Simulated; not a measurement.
# GeBaAl, PBE: a self-consistent calculation at fixed positions

Program: an electronic-structure code (development build), plane waves with its own PAW datasets. The cell is a known structure type with other elements put in, at an estimated volume. It was generated, and needn't be a real material.

## Input

Lengths are in Å, energies in eV and positions fractional. Keys for the starting density, mixing and convergence are left out.

```yaml
crystal:
  lattice:
    - [0.0, 3.516729, 3.516729]
    - [3.516729, 0.0, 3.516729]
    - [3.516729, 3.516729, 0.0]
  atoms:
    - { symbol: Ge, position: [0.5, 0.5, 0.5] }
    - { symbol: Ba, position: [0.75, 0.75, 0.75] }
    - { symbol: Al, position: [0.25, 0.25, 0.25] }
kpoints:
  mp_grid: { grid: [5, 5, 5], shift: [0.0, 0.0, 0.0] }
magnetization:
  spin_polarized: false
scf:
  occupations: { method: fermi_dirac, width: 0.1394 }
  lower_state_search: "off"
hamiltonian:
  pseudopotentials: { kind: paw }
  xc: pbe
basis:
  ecutwfc: 420
```

## Result

- Free energy: -10782.3384 eV per cell, -3594.1128 eV per atom (its zero depends on the PAW datasets)
- Energy extrapolated to zero smearing: -10782.2828 eV per cell
- Valence electrons: 27
- k-points at the start of the run: 10
- Spin: not polarised

Electrons near each atom are the smooth valence density's integral over a sphere (radii in Å: Ge 1.40, Ba 1.40, Al 1.40). The spheres may overlap, only waves up to 11 Å⁻¹ are summed, and the values aren't ionic charges.

| Atom | Electrons |
|---|---|
| Ge 1 | 12.82 |
| Ba 2 | 7.45 |
| Al 3 | 1.73 |

Long-wave Fourier components of the smooth valence density, as the integral over the cell of the density times exp(-iG·r), in electrons:

| h k l | d, Å | Re | Im |
|---|---|---|---|
| 0 0 1 | 4.061 | -11.2 | 4.12 |
| 0 1 0 | 4.061 | -11.2 | 4.12 |
| 1 0 0 | 4.061 | -11.2 | 4.12 |
| 1 1 1 | 4.061 | -11.2 | -4.12 |
| 0 1 1 | 3.517 | 5.30 | 0.00 |
| 1 0 1 | 3.517 | 5.30 | 0.00 |
| 1 1 0 | 3.517 | 5.30 | 0.00 |
| 1 2 1 | 2.487 | 10.9 | 0.00 |
| 2 1 1 | 2.487 | 10.9 | 0.00 |
| 0 1 -1 | 2.487 | 10.9 | 0.00 |
| 1 0 -1 | 2.487 | 10.9 | 0.00 |
| 1 1 2 | 2.487 | 10.9 | 0.00 |
| 1 -1 0 | 2.487 | 10.9 | 0.00 |
| 0 1 2 | 2.121 | -7.54 | -1.41 |

This state isn't known to be the ground state.
